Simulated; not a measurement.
# Sr8O7N, PBE: a self-consistent calculation at fixed positions

Program: an electronic-structure code (development build), plane waves with its own PAW datasets. The cell is a crystal's, with a point defect. It was generated, and needn't be a real material.

## Input

Lengths are in Å, energies in eV and positions fractional. Keys for the starting density, mixing and convergence are left out.

```yaml
crystal:
  lattice:
    - [0.0, 5.11763098, 5.11763098]
    - [5.11763098, 0.0, 5.11763098]
    - [5.11763098, 5.11763098, 0.0]
  atoms:
    - { symbol: Sr, position: [0.0, 0.0, 0.0] }
    - { symbol: Sr, position: [0.0, 0.0, 0.5] }
    - { symbol: Sr, position: [0.0, 0.5, 0.0] }
    - { symbol: Sr, position: [0.0, 0.5, 0.5] }
    - { symbol: Sr, position: [0.5, 0.0, 0.0] }
    - { symbol: Sr, position: [0.5, 0.0, 0.5] }
    - { symbol: Sr, position: [0.5, 0.5, 0.0] }
    - { symbol: Sr, position: [0.5, 0.5, 0.5] }
    - { symbol: O, position: [0.25, 0.25, 0.25] }
    - { symbol: O, position: [0.25, 0.25, 0.75] }
    - { symbol: O, position: [0.25, 0.75, 0.25] }
    - { symbol: O, position: [0.25, 0.75, 0.75] }
    - { symbol: O, position: [0.75, 0.25, 0.25] }
    - { symbol: O, position: [0.75, 0.25, 0.75] }
    - { symbol: O, position: [0.75, 0.75, 0.25] }
    - { symbol: "N", position: [0.75, 0.75, 0.75], spin: 1.0 }
kpoints:
  mp_grid: { grid: [3, 3, 3], shift: [0.0, 0.0, 0.0] }
magnetization:
  spin_polarized: true
scf:
  occupations: { method: fermi_dirac }
hamiltonian:
  pseudopotentials: { kind: paw }
  xc: pbe
basis:
  ecutwfc: 420
```

## Result

- Free energy: -32730.2386 eV per cell, -2045.6399 eV per atom (its zero depends on the PAW datasets)
- Energy extrapolated to zero smearing: -32730.1588 eV per cell
- Valence electrons: 127
- k-points at the start of the run: 4
- Spin: collinear
- Total spin moment of the cell: about 1.0 μB

Electrons near each atom are the smooth valence density's integral over a sphere (radii in Å: Sr 1.40, O 0.95, N 1.02). The spheres may overlap, only waves up to 11 Å⁻¹ are summed, and the values aren't ionic charges. The spin moments are the program's own, from other spheres that don't overlap.

| Atom | Electrons | Spin moment, μB |
|---|---|---|
| Sr 1 | 8.17 | 0.00 |
| Sr 2 | 8.18 | 0.01 |
| Sr 3 | 8.18 | 0.01 |
| Sr 4 | 8.18 | 0.01 |
| Sr 5 | 8.18 | 0.01 |
| Sr 6 | 8.18 | 0.01 |
| Sr 7 | 8.18 | 0.01 |
| Sr 8 | 8.17 | 0.00 |
| O 9 | 5.62 | 0.10 |
| O 10 | 5.64 | 0.01 |
| O 11 | 5.64 | 0.01 |
| O 12 | 5.64 | 0.01 |
| O 13 | 5.64 | 0.01 |
| O 14 | 5.64 | 0.01 |
| O 15 | 5.64 | 0.01 |
| N 16 | 4.67 | 0.70 |

Long-wave Fourier components of the smooth valence density, as its integral over the cell times exp(-iG·r), in electrons:

| h k l | d, Å | Re | Im |
|---|---|---|---|
| 0 0 1 | 5.909 | 0.00 | -1.02 |
| 0 1 0 | 5.909 | 0.00 | -1.02 |
| 1 0 0 | 5.909 | 0.00 | -1.02 |
| 1 1 1 | 5.909 | 0.00 | 1.02 |
| 0 1 1 | 5.118 | 1.08 | 0.00 |
| 1 0 1 | 5.118 | 1.08 | 0.00 |
| 1 1 0 | 5.118 | 1.08 | 0.00 |
| 0 1 -1 | 3.619 | -1.12 | 0.00 |
| 1 0 -1 | 3.619 | -1.12 | 0.00 |
| 1 1 2 | 3.619 | -1.12 | 0.00 |
| 1 2 1 | 3.619 | -1.12 | 0.00 |
| 1 -1 0 | 3.619 | -1.12 | 0.00 |
| 2 1 1 | 3.619 | -1.12 | 0.00 |
| 0 1 2 | 3.086 | 0.00 | 1.10 |

This state isn't known to be the ground state.
